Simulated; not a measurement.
# Cu2FeC6N6, PBE: a self-consistent calculation at fixed positions

Program: an electronic-structure code (development build), plane waves with its own PAW datasets. The cell is strained, with displaced atoms. It was generated, and needn't be a real material.

## Input

Lengths are in Å, energies in eV and positions fractional. Keys for the starting density, mixing and convergence are left out.

```yaml
crystal:
  lattice:
    - [-0.005497, 4.781992, 4.696344]
    - [5.050676, -0.270513, 4.96136]
    - [4.702191, 4.698523, 0.077972]
  atoms:
    - { symbol: Cu, position: [0.502637, 0.50431, 0.48435] }
    - { symbol: Cu, position: [0.25651, 0.245341, 0.256163] }
    - { symbol: Fe, position: [0.997281, 0.00937, 0.002956] }
    - { symbol: C, position: [0.803308, 0.174357, 0.204321] }
    - { symbol: C, position: [0.810434, 0.181608, 0.811124] }
    - { symbol: C, position: [0.183523, 0.805017, 0.815737] }
    - { symbol: C, position: [0.186648, 0.80334, 0.192868] }
    - { symbol: C, position: [0.809134, 0.80514, 0.203878] }
    - { symbol: C, position: [0.201927, 0.183469, 0.803687] }
    - { symbol: "N", position: [0.692963, 0.314346, 0.298801] }
    - { symbol: "N", position: [0.701233, 0.302688, 0.690468] }
    - { symbol: "N", position: [0.319478, 0.687763, 0.691625] }
    - { symbol: "N", position: [0.306593, 0.681791, 0.320508] }
    - { symbol: "N", position: [0.688429, 0.691287, 0.311558] }
    - { symbol: "N", position: [0.321841, 0.306751, 0.6865] }
kpoints:
  mp_grid: { grid: [3, 3, 4], shift: [0.5, 0.0, 0.5] }
magnetization:
  spin_polarized: false
scf:
  occupations: { method: fermi_dirac }
  lower_state_search: "off"
hamiltonian:
  pseudopotentials: { kind: paw }
  xc: pbe
basis:
  ecutwfc: 420
```

## Result

- Free energy: -21527.8622 eV per cell, -1435.1908 eV per atom (its zero depends on the PAW datasets)
- Energy extrapolated to zero smearing: -21527.7190 eV per cell
- Valence electrons: 108
- k-points at the start of the run: 18
- Spin: not polarised

Electrons near each atom are the smooth valence density's integral over a sphere (radii in Å: Cu 1.40, Fe 1.40, C 1.06, N 1.02). The spheres may overlap, only waves up to 11 Å⁻¹ are summed, and the values aren't ionic charges.

| Atom | Electrons |
|---|---|
| Cu 1 | 20.68 |
| Cu 2 | 17.65 |
| Fe 3 | 17.93 |
| C 4 | 4.71 |
| C 5 | 4.85 |
| C 6 | 4.55 |
| C 7 | 4.50 |
| C 8 | 4.81 |
| C 9 | 4.70 |
| N 10 | 5.41 |
| N 11 | 5.47 |
| N 12 | 5.34 |
| N 13 | 5.39 |
| N 14 | 5.56 |
| N 15 | 5.43 |

Long-wave Fourier components of the smooth valence density, as its integral over the cell times exp(-iG·r), in electrons:

| h k l | d, Å | Re | Im |
|---|---|---|---|
| 0 1 0 | 5.936 | -4.62 | -17.5 |
| 1 0 0 | 5.518 | -6.31 | -16.1 |
| 1 1 1 | 5.517 | -3.83 | 15.5 |
| 0 0 1 | 5.398 | -6.52 | -19.1 |
| 1 0 1 | 4.864 | 32.9 | 2.29 |
| 0 1 1 | 4.861 | 32.8 | 0.61 |
| 1 1 0 | 4.779 | 32.8 | -0.16 |
| 1 -1 0 | 3.566 | 37.6 | 0.22 |
| 1 2 1 | 3.531 | 37.5 | -0.88 |
| 0 1 -1 | 3.470 | 37.0 | -1.90 |
| 2 1 1 | 3.351 | 36.5 | -0.85 |
| 1 1 2 | 3.323 | 35.9 | -0.24 |
| 1 0 -1 | 3.296 | 36.2 | -0.90 |
| 0 2 1 | 3.056 | -2.02 | 12.3 |

This state isn't known to be the ground state.
